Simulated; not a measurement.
# Eu4H8, r2SCAN: a self-consistent calculation at fixed positions

Program: an electronic-structure code (development build), plane waves with its own PAW datasets. The cell is strained, with displaced atoms. It was generated, and needn't be a real material.

## Input

Lengths are in Å, energies in eV and positions fractional. Keys for the starting density, mixing and convergence are left out.

```yaml
crystal:
  lattice:
    - [5.990393, -0.336837, 0.005082]
    - [-0.204942, 3.741788, -0.004083]
    - [0.005862, -0.007741, 7.240924]
  atoms:
    - { symbol: Eu, position: [0.237786, 0.237836, 0.394424] }
    - { symbol: Eu, position: [0.221046, 0.702204, 0.872234] }
    - { symbol: Eu, position: [0.759719, 0.340958, 0.096769] }
    - { symbol: Eu, position: [0.703936, 0.691963, 0.611508] }
    - { symbol: H, position: [0.01206, 0.142326, 0.648151] }
    - { symbol: H, position: [0.479103, 0.740525, 0.181482] }
    - { symbol: H, position: [0.540751, 0.237206, 0.857253] }
    - { symbol: H, position: [0.986283, 0.76375, 0.320035] }
    - { symbol: H, position: [0.12681, 0.256781, 0.075061] }
    - { symbol: H, position: [0.343433, 0.731631, 0.57687] }
    - { symbol: H, position: [0.618811, 0.173281, 0.417921] }
    - { symbol: H, position: [0.9115, 0.803383, 0.902227] }
kpoints:
  mp_grid: { grid: [3, 5, 3], shift: [0.5, 0.0, 0.5] }
magnetization:
  spin_polarized: false
scf:
  occupations: { method: fermi_dirac, width: 0.0487 }
  lower_state_search: standard
hamiltonian:
  pseudopotentials: { kind: paw }
  xc: r2scan
basis:
  ecutwfc: 500
```

## Result

- Free energy: -35224.6670 eV per cell, -2935.3889 eV per atom (its zero depends on the PAW datasets)
- Energy extrapolated to zero smearing: -35224.5781 eV per cell
- Valence electrons: 76
- k-points at the start of the run: 23
- Spin: not polarised

Electrons near each atom are the smooth valence density's integral over a sphere (radii in Å: Eu 1.40, H 0.66). The spheres may overlap, only waves up to 11 Å⁻¹ are summed, and the values aren't ionic charges.

| Atom | Electrons |
|---|---|
| Eu 1 | 14.75 |
| Eu 2 | 14.82 |
| Eu 3 | 14.76 |
| Eu 4 | 14.75 |
| H 5 | 0.64 |
| H 6 | 0.62 |
| H 7 | 0.65 |
| H 8 | 0.64 |
| H 9 | 0.68 |
| H 10 | 0.71 |
| H 11 | 0.67 |
| H 12 | 0.72 |

Long-wave Fourier components of the smooth valence density, as its integral over the cell times exp(-iG·r), in electrons:

| h k l | d, Å | Re | Im |
|---|---|---|---|
| 0 0 1 | 7.241 | -0.58 | 2.55 |
| 1 0 0 | 5.963 | 0.74 | -0.56 |
| 1 0 1 | 4.606 | 5.21 | 1.03 |
| 1 0 -1 | 4.600 | 4.19 | 4.00 |
| 0 1 0 | 3.724 | -11.7 | 0.87 |
| 0 0 2 | 3.620 | 8.40 | 0.69 |
| 1 -1 0 | 3.329 | 1.58 | -4.50 |
| 0 1 -1 | 3.315 | 19.0 | 1.71 |
| 0 1 1 | 3.309 | -28.9 | -1.34 |
| 1 0 2 | 3.097 | 35.5 | 7.18 |
| 1 0 -2 | 3.093 | -35.9 | -1.76 |
| 1 -1 1 | 3.027 | -29.9 | -4.22 |
| 1 -1 -1 | 3.021 | -24.4 | -1.29 |
| 1 1 0 | 3.013 | 0.05 | -7.82 |

This state isn't known to be the ground state.
